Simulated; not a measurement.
# Au2Hg6Cs2, a composed functional: a self-consistent calculation at fixed positions

Program: an electronic-structure code (development build), plane waves with its own PAW datasets. The cell is a known structure type with other elements put in, then strained and with its atoms displaced. It was generated, and needn't be a real material.

## Input

Lengths are in Å, energies in eV and positions fractional. Keys for the starting density, mixing and convergence are left out.

```yaml
crystal:
  lattice:
    - [-0.01754, 7.662955, -0.007413]
    - [7.322864, -0.01754, -0.011543]
    - [3.661087, 3.828118, -5.578204]
  atoms:
    - { symbol: Au, position: [0.001944, 0.990285, 0.000697] }
    - { symbol: Au, position: [0.497669, 0.509851, 0.005745] }
    - { symbol: Hg, position: [0.228393, 0.238208, 0.97379] }
    - { symbol: Hg, position: [0.211347, 0.741725, 0.024208] }
    - { symbol: Hg, position: [0.789336, 0.785823, 0.989126] }
    - { symbol: Hg, position: [0.769054, 0.224016, 0.014782] }
    - { symbol: Hg, position: [0.702041, 0.728712, 0.580139] }
    - { symbol: Hg, position: [0.273852, 0.285883, 0.460543] }
    - { symbol: Cs, position: [0.732988, 0.237933, 0.508631] }
    - { symbol: Cs, position: [0.232183, 0.729704, 0.519978] }
kpoints:
  mp_grid: { grid: [3, 3, 3], shift: [0.5, 0.5, 0.0] }
magnetization:
  spin_polarized: false
scf:
  occupations: { method: fermi_dirac }
  lower_state_search: "off"
hamiltonian:
  pseudopotentials: { kind: paw }
  xc:
    exchange: { pbe: { weight: 1.0, kappa: 1.255, mu: 0.217 } }
    correlation: pbe
basis:
  ecutwfc: 420
```

## Result

- Free energy: -120577.0460 eV per cell, -12057.7046 eV per atom (its zero depends on the PAW datasets)
- Energy extrapolated to zero smearing: -120576.9792 eV per cell
- Valence electrons: 176
- k-points at the start of the run: 14
- Spin: not polarised

Electrons near each atom are the smooth valence density's integral over a sphere (radii in Å: Au 1.40, Hg 1.40, Cs 1.40). The spheres may overlap, only waves up to 11 Å⁻¹ are summed, and the values aren't ionic charges.

| Atom | Electrons |
|---|---|
| Au 1 | 18.50 |
| Au 2 | 18.03 |
| Hg 3 | 18.72 |
| Hg 4 | 18.70 |
| Hg 5 | 18.83 |
| Hg 6 | 18.65 |
| Hg 7 | 18.71 |
| Hg 8 | 18.63 |
| Cs 9 | 6.70 |
| Cs 10 | 6.70 |

Long-wave Fourier components of the smooth valence density, as its integral over the cell times exp(-iG·r), in electrons:

| h k l | d, Å | Re | Im |
|---|---|---|---|
| 1 0 1 | 6.319 | 8.89 | 0.55 |
| 1 0 0 | 6.307 | 5.21 | -1.03 |
| 0 1 1 | 6.127 | 3.04 | 4.02 |
| 0 1 0 | 6.110 | 0.51 | 2.14 |
| 0 0 1 | 5.569 | 57.0 | 4.32 |
| 1 -1 0 | 5.307 | 54.9 | 6.26 |
| 1 1 1 | 5.282 | 56.5 | -3.38 |
| 1 -1 -1 | 3.843 | 11.5 | -10.3 |
| 1 -1 1 | 3.840 | 9.40 | 7.78 |
| 1 1 2 | 3.839 | 12.3 | 0.42 |
| 2 0 1 | 3.831 | 11.5 | 1.17 |
| 1 1 0 | 3.825 | 10.6 | 9.69 |
| 0 2 1 | 3.661 | 7.85 | -7.61 |
| 1 0 2 | 3.344 | 23.7 | -1.16 |

This state isn't known to be the ground state.
